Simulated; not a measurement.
# Al, PBE: a self-consistent calculation at fixed positions

Program: an electronic-structure code (development build), plane waves with its own PAW datasets. The system is an isolated atom, molecule or cluster in a periodic box.

## Input

Lengths are in Å, energies in eV and positions fractional. Keys for the starting density, mixing and convergence are left out.

```yaml
crystal:
  lattice:
    - [8.991374, 0.0, 0.0]
    - [0.0, 7.63053, 0.0]
    - [0.0, 0.0, 5.947324]
  atoms:
    - { symbol: Al, position: [0.288985, 0.583053, 0.096141] }
kpoints:
  mp_grid: { grid: [1, 1, 1], shift: [0.0, 0.0, 0.0] }
magnetization:
  spin_polarized: false
scf:
  occupations: { method: fermi_dirac }
  lower_state_search: "off"
hamiltonian:
  pseudopotentials: { kind: paw }
  xc: pbe
basis:
  ecutwfc: 420
```

## Result

- Free energy: -534.0760 eV per cell, -534.0760 eV per atom (its zero depends on the PAW datasets)
- Energy extrapolated to zero smearing: -533.9610 eV per cell
- Valence electrons: 3
- k-points at the start of the run: 1
- Spin: not polarised

Electrons near each atom are the smooth valence density's integral over a sphere (radii in Å: Al 1.40). The spheres may overlap, only waves up to 11 Å⁻¹ are summed, and the values aren't ionic charges.

| Atom | Electrons |
|---|---|
| Al 1 | 1.52 |

Long-wave Fourier components of the smooth valence density, as its integral over the cell times exp(-iG·r), in electrons:

| h k l | d, Å | Re | Im |
|---|---|---|---|
| 1 0 0 | 8.991 | -0.57 | -2.27 |
| 0 1 0 | 7.630 | -1.91 | 1.10 |
| 0 0 1 | 5.947 | 1.60 | -1.10 |
| 1 1 0 | 5.818 | 1.21 | 1.26 |
| 1 -1 0 | 5.818 | -0.48 | 1.68 |
| 1 0 1 | 4.960 | -1.17 | -1.03 |
| 1 0 -1 | 4.960 | 0.55 | -1.46 |
| 0 1 1 | 4.691 | -0.63 | 1.32 |
| 0 1 -1 | 4.691 | -1.46 | -0.12 |
| 2 0 0 | 4.496 | -1.01 | 0.54 |
| 1 1 1 | 4.159 | 1.15 | 0.23 |
| 1 1 -1 | 4.159 | 0.19 | 1.16 |
| 1 -1 1 | 4.159 | 0.38 | 1.11 |
| 1 -1 -1 | 4.159 | -0.90 | 0.75 |

This state isn't known to be the ground state.
